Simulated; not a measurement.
# Se4Zr2, B3LYP: a self-consistent calculation at fixed positions

Program: an electronic-structure code (development build), plane waves with its own PAW datasets. The cell is a known structure type with other elements put in, at an estimated volume. It was generated, and needn't be a real material.

## Input

Lengths are in Å, energies in eV and positions fractional. Keys for the starting density, mixing and convergence are left out.

```yaml
crystal:
  lattice:
    - [3.943175, 0.0, 0.0]
    - [0.0, 3.943175, 0.0]
    - [0.0, 0.0, 8.056746]
  atoms:
    - { symbol: Se, position: [0.0, 0.0, 0.0] }
    - { symbol: Se, position: [0.5, 0.5, 0.0] }
    - { symbol: Se, position: [0.5, 0.0, 0.63] }
    - { symbol: Se, position: [0.0, 0.5, 0.37] }
    - { symbol: Zr, position: [0.5, 0.0, 0.27] }
    - { symbol: Zr, position: [0.0, 0.5, 0.73] }
kpoints:
  mp_grid: { grid: [3, 3, 1], shift: [0, 0, 0] }
magnetization:
  spin_polarized: false
scf:
  occupations: { method: fermi_dirac }
hamiltonian:
  pseudopotentials: { kind: paw }
  xc: b3lyp
total_charge: 1
basis:
  ecutwfc: 420
```

## Result

The hybrid ran on the mesh above. Its free energy and density were then corrected to a 5×5×3 mesh, by adding the change that a BLYP run showed between the two meshes.

- Free energy: -30326.5633 eV per cell, -5054.4272 eV per atom (its zero depends on the PAW datasets)
- Valence electrons: 87
- k-points at the start of the run: 3
- Spin: not polarised

Electrons near each atom are the smooth valence density's integral over a sphere (radii in Å: Se 1.40, Zr 1.40). The spheres may overlap, only waves up to 11 Å⁻¹ are summed, and the values aren't ionic charges.

| Atom | Electrons |
|---|---|
| Se 1 | 15.02 |
| Se 2 | 15.02 |
| Se 3 | 15.08 |
| Se 4 | 15.08 |
| Zr 5 | 9.62 |
| Zr 6 | 9.62 |

Long-wave Fourier components of the smooth valence density, as its integral over the cell times exp(-iG·r), in electrons:

| h k l | d, Å | Re | Im |
|---|---|---|---|
| 0 0 1 | 8.057 | 6.80 | 0.00 |
| 0 0 2 | 4.028 | 9.00 | 0.00 |
| 0 1 1 | 3.542 | 0.00 | 3.91 |
| 0 1 -1 | 3.542 | 0.00 | -3.91 |
| 1 0 1 | 3.542 | 0.00 | -3.91 |
| 1 0 -1 | 3.542 | 0.00 | 3.91 |
| 0 1 2 | 2.818 | 0.00 | -18.3 |
| 0 1 -2 | 2.818 | 0.00 | 18.3 |
| 1 0 2 | 2.818 | 0.00 | 18.3 |
| 1 0 -2 | 2.818 | 0.00 | -18.3 |
| 1 1 0 | 2.788 | -10.6 | 0.00 |
| 1 -1 0 | 2.788 | -10.6 | 0.00 |
| 0 0 3 | 2.686 | 39.3 | 0.00 |
| 1 1 1 | 2.635 | 34.8 | 0.00 |

This state isn't known to be the ground state.
